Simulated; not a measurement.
# K2SeAlF6, PBE with spin-orbit coupling: a self-consistent calculation at fixed positions

Program: an electronic-structure code (development build), plane waves with its own PAW datasets. The cell is a known structure type with other elements put in, then strained and with its atoms displaced. It was generated, and needn't be a real material.

## Input

Lengths are in Å, energies in eV and positions fractional. Keys for the starting density, mixing and convergence are left out.

```yaml
crystal:
  lattice:
    - [0.029462, 4.062777, 4.052455]
    - [3.974982, 0.00253, 4.079387]
    - [3.983024, 4.097751, -0.005512]
  atoms:
    - { symbol: K, position: [0.247387, 0.253272, 0.264772] }
    - { symbol: K, position: [0.762881, 0.708938, 0.761914] }
    - { symbol: Se, position: [0.503355, 0.487085, 0.509523] }
    - { symbol: Al, position: [0.042091, 0.974663, 0.966129] }
    - { symbol: F, position: [0.780763, 0.210898, 0.251528] }
    - { symbol: F, position: [0.257302, 0.749293, 0.213277] }
    - { symbol: F, position: [0.264534, 0.738343, 0.759684] }
    - { symbol: F, position: [0.793377, 0.229019, 0.74612] }
    - { symbol: F, position: [0.214075, 0.256482, 0.76271] }
    - { symbol: F, position: [0.74802, 0.772753, 0.246513] }
kpoints:
  mp_grid: { grid: [4, 4, 4], shift: [0.5, 0.5, 0.0] }
magnetization:
  noncollinear: true
  spin_orbit: true
scf:
  occupations: { method: fermi_dirac, width: 0.0396 }
hamiltonian:
  pseudopotentials: { kind: paw_fr }
  xc: pbe
basis:
  ecutwfc: 420
```

## Result

- Free energy: -13935.8899 eV per cell, -1393.5890 eV per atom (its zero depends on the PAW datasets)
- Energy extrapolated to zero smearing: -13935.8740 eV per cell
- Valence electrons: 79
- k-points at the start of the run: 32
- Spin: spinor wavefunctions, with every site's spin moment under 0.01 μB

Electrons near each atom are the smooth valence density's integral over a sphere (radii in Å: K 1.40, Se 1.40, Al 1.40, F 0.96). The spheres may overlap, only waves up to 11 Å⁻¹ are summed, and the values aren't ionic charges.

| Atom | Electrons |
|---|---|
| K 1 | 7.86 |
| K 2 | 7.87 |
| Se 3 | 15.16 |
| Al 4 | 3.53 |
| F 5 | 6.71 |
| F 6 | 6.75 |
| F 7 | 6.80 |
| F 8 | 6.75 |
| F 9 | 6.76 |
| F 10 | 6.72 |

Long-wave Fourier components of the smooth valence density, as its integral over the cell times exp(-iG·r), in electrons:

| h k l | d, Å | Re | Im |
|---|---|---|---|
| 0 0 1 | 4.679 | -9.82 | 1.11 |
| 1 1 1 | 4.671 | -6.55 | 0.12 |
| 0 1 0 | 4.667 | -11.3 | -0.97 |
| 1 0 0 | 4.626 | -7.90 | -0.14 |
| 1 0 1 | 4.079 | 13.4 | -0.28 |
| 1 1 0 | 4.069 | 13.5 | -1.67 |
| 0 1 1 | 3.964 | 13.4 | -0.41 |
| 0 1 -1 | 2.892 | 9.41 | 6.77 |
| 2 1 1 | 2.869 | 10.4 | -2.22 |
| 1 1 2 | 2.856 | 10.2 | -2.74 |
| 1 2 1 | 2.847 | 9.77 | 2.71 |
| 1 0 -1 | 2.832 | 9.57 | -2.70 |
| 1 -1 0 | 2.829 | 10.1 | 5.10 |
| 1 0 2 | 2.463 | -12.5 | 1.07 |

A later search on this cell and these settings reached a state 11 meV per atom lower, so the state above isn't the ground state.
